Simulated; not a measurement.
# ZnF6Ge, BLYP: a self-consistent calculation at fixed positions

Program: an electronic-structure code (development build), plane waves with its own PAW datasets. The cell is a known structure type with other elements put in, then strained and with its atoms displaced. It was generated, and needn't be a real material.

## Input

Lengths are in Å, energies in eV and positions fractional. Keys for the starting density, mixing and convergence are left out.

```yaml
crystal:
  lattice:
    - [5.341709, 0.078081, 0.023864]
    - [-2.603234, 4.35411, -0.02332]
    - [-2.627267, 1.413745, 4.500733]
  atoms:
    - { symbol: Zn, position: [0.503587, 0.514285, 0.462967] }
    - { symbol: F, position: [0.45787, 0.003842, 0.286642] }
    - { symbol: F, position: [0.005038, 0.154014, 0.256062] }
    - { symbol: F, position: [0.826379, 0.542629, 0.289731] }
    - { symbol: F, position: [0.578359, 0.965387, 0.784471] }
    - { symbol: F, position: [0.005741, 0.794191, 0.779655] }
    - { symbol: F, position: [0.158486, 0.351108, 0.769975] }
    - { symbol: Ge, position: [0.974127, 0.992708, 0.969536] }
kpoints:
  mp_grid: { grid: [4, 4, 4], shift: [0.0, 0.5, 0.0] }
magnetization:
  spin_polarized: false
scf:
  occupations: { method: fermi_dirac, width: 0.1423 }
  lower_state_search: "off"
hamiltonian:
  pseudopotentials: { kind: paw }
  xc: blyp
basis:
  ecutwfc: 420
```

## Result

- Free energy: -12497.4843 eV per cell, -1562.1855 eV per atom (its zero depends on the PAW datasets)
- Energy extrapolated to zero smearing: -12497.4840 eV per cell
- Valence electrons: 68
- k-points at the start of the run: 32
- Spin: not polarised

Electrons near each atom are the smooth valence density's integral over a sphere (radii in Å: Zn 1.40, F 0.96, Ge 1.40). The spheres may overlap, only waves up to 11 Å⁻¹ are summed, and the values aren't ionic charges.

| Atom | Electrons |
|---|---|
| Zn 1 | 10.46 |
| F 2 | 6.59 |
| F 3 | 6.63 |
| F 4 | 6.61 |
| F 5 | 6.69 |
| F 6 | 6.67 |
| F 7 | 6.78 |
| Ge 8 | 14.22 |

Long-wave Fourier components of the smooth valence density, as its integral over the cell times exp(-iG·r), in electrons:

| h k l | d, Å | Re | Im |
|---|---|---|---|
| 0 0 1 | 4.516 | 1.60 | -0.19 |
| 1 0 0 | 4.384 | 8.56 | 3.22 |
| 1 -1 -1 | 4.260 | 9.04 | 0.52 |
| 0 1 0 | 4.184 | 9.31 | 0.07 |
| 1 0 -1 | 3.810 | 14.1 | -4.59 |
| 1 -1 0 | 3.768 | 14.9 | 2.78 |
| 0 1 1 | 3.676 | 14.3 | 4.38 |
| 1 0 1 | 2.739 | 21.9 | 4.77 |
| 1 -1 -2 | 2.693 | 16.8 | -3.70 |
| 0 1 -1 | 2.689 | 21.9 | -3.53 |
| 2 -1 -1 | 2.670 | 3.67 | 0.96 |
| 1 1 0 | 2.600 | 2.30 | -1.77 |
| 1 -2 -1 | 2.535 | 7.47 | 2.90 |
| 1 0 -2 | 2.333 | -2.76 | 1.18 |

This state isn't known to be the ground state.
